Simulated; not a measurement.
# S6P2, PBE: a self-consistent calculation at fixed positions

Program: an electronic-structure code (development build), plane waves with its own PAW datasets. The system is an isolated atom, molecule or cluster in a periodic box.

## Input

Lengths are in Å, energies in eV and positions fractional. Keys for the starting density, mixing and convergence are left out.

```yaml
crystal:
  lattice:
    - [13.650741, 0.0, 0.0]
    - [0.0, 13.650741, 0.0]
    - [0.0, 0.0, 13.650741]
  atoms:
    - { symbol: S, position: [0.369953371, 0.479027856, 0.432228151] }
    - { symbol: S, position: [0.596139068, 0.522636227, 0.729924763] }
    - { symbol: S, position: [0.407774249, 0.368817947, 0.694814046] }
    - { symbol: S, position: [0.55831819, 0.632846135, 0.467338868] }
    - { symbol: S, position: [0.595245094, 0.388455168, 0.475600213] }
    - { symbol: S, position: [0.370847345, 0.613208915, 0.686552701] }
    - { symbol: P, position: [0.5, 0.5, 0.5] }
    - { symbol: P, position: [0.466092439, 0.501664083, 0.662152914] }
kpoints:
  mp_grid: { grid: [1, 1, 1], shift: [0.0, 0.0, 0.0] }
magnetization:
  spin_polarized: false
scf:
  occupations: { method: fermi_dirac }
  lower_state_search: "off"
hamiltonian:
  pseudopotentials: { kind: paw }
  xc: pbe
basis:
  ecutwfc: 420
```

## Result

- Free energy: -6920.5916 eV per cell, -865.0739 eV per atom (its zero depends on the PAW datasets)
- Energy extrapolated to zero smearing: -6920.3093 eV per cell
- Valence electrons: 46
- k-points at the start of the run: 1
- Spin: not polarised

Electrons near each atom are the smooth valence density's integral over a sphere (radii in Å: S 1.32, P 1.39). The spheres may overlap, only waves up to 11 Å⁻¹ are summed, and the values aren't ionic charges.

| Atom | Electrons |
|---|---|
| S 1 | 5.21 |
| S 2 | 5.21 |
| S 3 | 5.20 |
| S 4 | 5.20 |
| S 5 | 5.21 |
| S 6 | 5.21 |
| P 7 | 5.50 |
| P 8 | 5.50 |

Long-wave Fourier components of the smooth valence density, as its integral over the cell times exp(-iG·r), in electrons:

| h k l | d, Å | Re | Im |
|---|---|---|---|
| 0 0 1 | 13.651 | -28.6 | 16.0 |
| 0 1 0 | 13.651 | -37.4 | 0.20 |
| 1 0 0 | 13.651 | -36.9 | -3.95 |
| 0 1 1 | 9.652 | 22.8 | -12.9 |
| 0 1 -1 | 9.652 | 23.5 | 13.0 |
| 1 0 1 | 9.652 | 26.8 | -11.4 |
| 1 0 -1 | 9.652 | 19.9 | 14.1 |
| 1 1 0 | 9.652 | 30.0 | 3.05 |
| 1 -1 0 | 9.652 | 30.1 | 3.37 |
| 1 1 1 | 7.881 | -20.8 | 8.99 |
| 1 1 -1 | 7.881 | -17.4 | -12.1 |
| 1 -1 1 | 7.881 | -19.6 | 8.25 |
| 1 -1 -1 | 7.881 | -17.5 | -12.5 |
| 0 0 2 | 6.825 | 2.69 | -4.37 |

This state isn't known to be the ground state.
